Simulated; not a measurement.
# CuEu2Sb3, PBE: a self-consistent calculation at fixed positions

Program: an electronic-structure code (development build), plane waves with its own PAW datasets. The cell is a known structure type with other elements put in, then strained and with its atoms displaced. It was generated, and needn't be a real material.

## Input

Lengths are in Å, energies in eV and positions fractional. Keys for the starting density, mixing and convergence are left out.

```yaml
crystal:
  lattice:
    - [4.189309, -0.04165, 0.011828]
    - [-0.04165, 4.210707, -0.008071]
    - [0.026105, -0.017814, 9.340037]
  atoms:
    - { symbol: Cu, position: [0.01847, 0.99942, 0.988841] }
    - { symbol: Eu, position: [0.017119, 0.496796, 0.730215] }
    - { symbol: Eu, position: [0.496422, 0.003873, 0.262716] }
    - { symbol: Sb, position: [0.501321, 0.50633, 0.998153] }
    - { symbol: Sb, position: [0.994226, 0.535417, 0.385782] }
    - { symbol: Sb, position: [0.497381, 0.006497, 0.625322] }
kpoints:
  mp_grid: { grid: [4, 4, 2], shift: [0.0, 0.5, 0.5] }
magnetization:
  spin_polarized: false
scf:
  occupations: { method: fermi_dirac }
  lower_state_search: "off"
hamiltonian:
  pseudopotentials: { kind: paw }
  xc: pbe
basis:
  ecutwfc: 420
```

## Result

- Free energy: -43601.1739 eV per cell, -7266.8623 eV per atom (its zero depends on the PAW datasets)
- Energy extrapolated to zero smearing: -43600.3469 eV per cell
- Valence electrons: 98
- k-points at the start of the run: 16
- Spin: not polarised

Electrons near each atom are the smooth valence density's integral over a sphere (radii in Å: Cu 1.40, Eu 1.40, Sb 1.40). The spheres may overlap, only waves up to 11 Å⁻¹ are summed, and the values aren't ionic charges.

| Atom | Electrons |
|---|---|
| Cu 1 | 18.23 |
| Eu 2 | 14.78 |
| Eu 3 | 14.74 |
| Sb 4 | 13.06 |
| Sb 5 | 13.13 |
| Sb 6 | 13.12 |

Long-wave Fourier components of the smooth valence density, as its integral over the cell times exp(-iG·r), in electrons:

| h k l | d, Å | Re | Im |
|---|---|---|---|
| 0 0 1 | 9.340 | 8.65 | 2.11 |
| 0 0 2 | 4.670 | 4.62 | 1.39 |
| 0 1 0 | 4.210 | 5.44 | 1.99 |
| 1 0 0 | 4.189 | 5.05 | -3.19 |
| 0 1 -1 | 3.844 | 4.33 | 6.72 |
| 0 1 1 | 3.833 | 7.97 | -8.55 |
| 1 0 1 | 3.830 | 5.69 | 7.64 |
| 1 0 -1 | 3.814 | 2.72 | -11.1 |
| 0 1 -2 | 3.133 | 6.53 | 13.2 |
| 1 0 2 | 3.127 | 6.49 | 15.8 |
| 0 1 2 | 3.121 | 1.69 | -11.0 |
| 0 0 3 | 3.113 | 41.2 | 2.59 |
| 1 0 -2 | 3.110 | 7.44 | -16.3 |
| 1 -1 0 | 2.999 | -13.2 | -3.47 |

This state isn't known to be the ground state.
